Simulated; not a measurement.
# CdAg2Pd4, revPBE: a self-consistent calculation at fixed positions

Program: an electronic-structure code (development build), plane waves with its own PAW datasets. The cell is a known structure type with other elements put in, at an estimated volume. It was generated, and needn't be a real material.

## Input

Lengths are in Å, energies in eV and positions fractional. Keys for the starting density, mixing and convergence are left out.

```yaml
crystal:
  lattice:
    - [5.15387182, 0.0, 0.0]
    - [0.0, 5.15387182, 0.0]
    - [0.0, 0.0, 5.15387182]
  atoms:
    - { symbol: Cd, position: [0.0, 0.0, 0.0] }
    - { symbol: Ag, position: [0.0, 0.5, 0.5] }
    - { symbol: Ag, position: [0.5, 0.0, 0.5] }
    - { symbol: Pd, position: [0.27, 0.27, 0.225] }
    - { symbol: Pd, position: [0.27, 0.73, 0.775] }
    - { symbol: Pd, position: [0.73, 0.73, 0.225] }
    - { symbol: Pd, position: [0.73, 0.27, 0.775] }
kpoints:
  mp_grid: { grid: [4, 4, 4], shift: [0.5, 0.5, 0.5] }
magnetization:
  spin_polarized: false
scf:
  occupations: { method: fermi_dirac }
  lower_state_search: "off"
hamiltonian:
  pseudopotentials: { kind: paw }
  xc: revpbe
basis:
  ecutwfc: 420
```

## Result

- Free energy: -51355.3697 eV per cell, -7336.4814 eV per atom (its zero depends on the PAW datasets)
- Energy extrapolated to zero smearing: -51355.2791 eV per cell
- Valence electrons: 130
- k-points at the start of the run: 6
- Spin: not polarised

Electrons near each atom are the smooth valence density's integral over a sphere (radii in Å: Cd 1.40, Ag 1.40, Pd 1.40). The spheres may overlap, only waves up to 11 Å⁻¹ are summed, and the values aren't ionic charges.

| Atom | Electrons |
|---|---|
| Cd 1 | 19.58 |
| Ag 2 | 18.69 |
| Ag 3 | 18.69 |
| Pd 4 | 17.58 |
| Pd 5 | 17.58 |
| Pd 6 | 17.58 |
| Pd 7 | 17.58 |

Long-wave Fourier components of the smooth valence density, as its integral over the cell times exp(-iG·r), in electrons:

| h k l | d, Å | Re | Im |
|---|---|---|---|
| 0 0 1 | 5.154 | -5.82 | 0.00 |
| 0 1 0 | 5.154 | 9.52 | 0.00 |
| 1 0 0 | 5.154 | 9.52 | 0.00 |
| 0 1 1 | 3.644 | 14.0 | 0.00 |
| 0 1 -1 | 3.644 | 14.0 | 0.00 |
| 1 0 1 | 3.644 | 14.0 | 0.00 |
| 1 0 -1 | 3.644 | 14.0 | 0.00 |
| 1 1 0 | 3.644 | -12.5 | 0.00 |
| 1 -1 0 | 3.644 | -12.5 | 0.00 |
| 1 1 1 | 2.976 | 38.5 | 45.1 |
| 1 1 -1 | 2.976 | 38.5 | -45.1 |
| 1 -1 1 | 2.976 | 38.5 | -45.1 |
| 1 -1 -1 | 2.976 | 38.5 | 45.1 |
| 0 0 2 | 2.577 | -4.57 | 0.00 |

This state isn't known to be the ground state.
